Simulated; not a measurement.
# Cl6Ti2Cr, PBEsol +U: a self-consistent calculation at fixed positions

Program: an electronic-structure code (development build), plane waves with its own PAW datasets. The cell is a crystal's, with a point defect. It was generated, and needn't be a real material.

## Input

Lengths are in Å, energies in eV and positions fractional. Keys for the starting density, mixing and convergence are left out.

```yaml
crystal:
  lattice:
    - [6.146626, 0.043978, 0.007572]
    - [-3.035227, 5.424946, -0.03292]
    - [-3.053398, 1.761583, 5.928478]
  atoms:
    - { symbol: Cl, position: [0.732435, 0.937531, 0.238412] }
    - { symbol: Cl, position: [0.121023, 0.57844, 0.267061] }
    - { symbol: Cl, position: [0.404313, 0.250517, 0.251672] }
    - { symbol: Cl, position: [0.296341, 0.092672, 0.778859] }
    - { symbol: Cl, position: [0.930639, 0.446229, 0.782948] }
    - { symbol: Cl, position: [0.542504, 0.689364, 0.760769] }
    - { symbol: Ti, position: [0.289558, 0.669995, 0.003965], spin: 1.0 }
    - { symbol: Ti, position: [0.672721, 0.351641, 0.016732], spin: 1.0 }
    - { symbol: Cr, position: [0.18482, 0.794577, 0.507403], spin: 3.0 }
kpoints:
  mp_grid: { grid: [4, 4, 3], shift: [0.0, 0.0, 0.0] }
magnetization:
  spin_polarized: true
scf:
  occupations: { method: fermi_dirac }
hamiltonian:
  pseudopotentials: { kind: paw }
  xc: pbesol
  hubbard:
    projectors: all-electron-ortho-atomic
    sites:
      - { species: Cr, l: d, u_eff: 6.85 }
      - { species: Ti, l: d, u_eff: 6.76 }
    double_counting: amf
basis:
  ecutwfc: 420
```

## Result

- Free energy: -14682.3187 eV per cell, -1631.3687 eV per atom (its zero depends on the PAW datasets)
- Energy extrapolated to zero smearing: -14682.3187 eV per cell
- Valence electrons: 80
- k-points at the start of the run: 26
- Spin: collinear
- Total spin moment of the cell: about 0.0 μB

Electrons near each atom are the smooth valence density's integral over a sphere (radii in Å: Cl 1.28, Ti 1.40, Cr 1.40). The spheres may overlap, only waves up to 11 Å⁻¹ are summed, and the values aren't ionic charges. The spin moments are the program's own, from other spheres that don't overlap.

| Atom | Electrons | Spin moment, μB |
|---|---|---|
| Cl 1 | 6.25 | 0.01 |
| Cl 2 | 6.40 | 0.00 |
| Cl 3 | 6.26 | -0.01 |
| Cl 4 | 6.29 | -0.02 |
| Cl 5 | 6.37 | 0.01 |
| Cl 6 | 6.36 | 0.01 |
| Ti 7 | 11.20 | -0.01 |
| Ti 8 | 11.01 | 0.00 |
| Cr 9 | 12.87 | 0.01 |

Long-wave Fourier components of the smooth valence density, as its integral over the cell times exp(-iG·r), in electrons:

| h k l | d, Å | Re | Im |
|---|---|---|---|
| 0 0 1 | 5.942 | 10.6 | -0.95 |
| 0 1 0 | 5.224 | -9.68 | 11.4 |
| 1 0 0 | 5.151 | -5.40 | -14.6 |
| 1 -1 -1 | 5.088 | -5.40 | 4.53 |
| 0 1 1 | 4.625 | -14.8 | -12.6 |
| 1 0 -1 | 4.616 | -12.3 | 9.87 |
| 1 -1 0 | 4.584 | -20.7 | -8.42 |
| 0 1 -1 | 3.467 | -9.13 | -8.02 |
| 1 0 1 | 3.428 | -8.58 | 8.70 |
| 1 -1 -2 | 3.404 | -15.9 | -8.55 |
| 1 1 0 | 3.146 | 14.1 | 3.30 |
| 1 -2 -1 | 3.107 | 11.4 | -0.24 |
| 2 -1 -1 | 3.073 | 11.6 | 1.20 |
| 1 0 -2 | 2.977 | -1.04 | -8.74 |

This state isn't known to be the ground state.
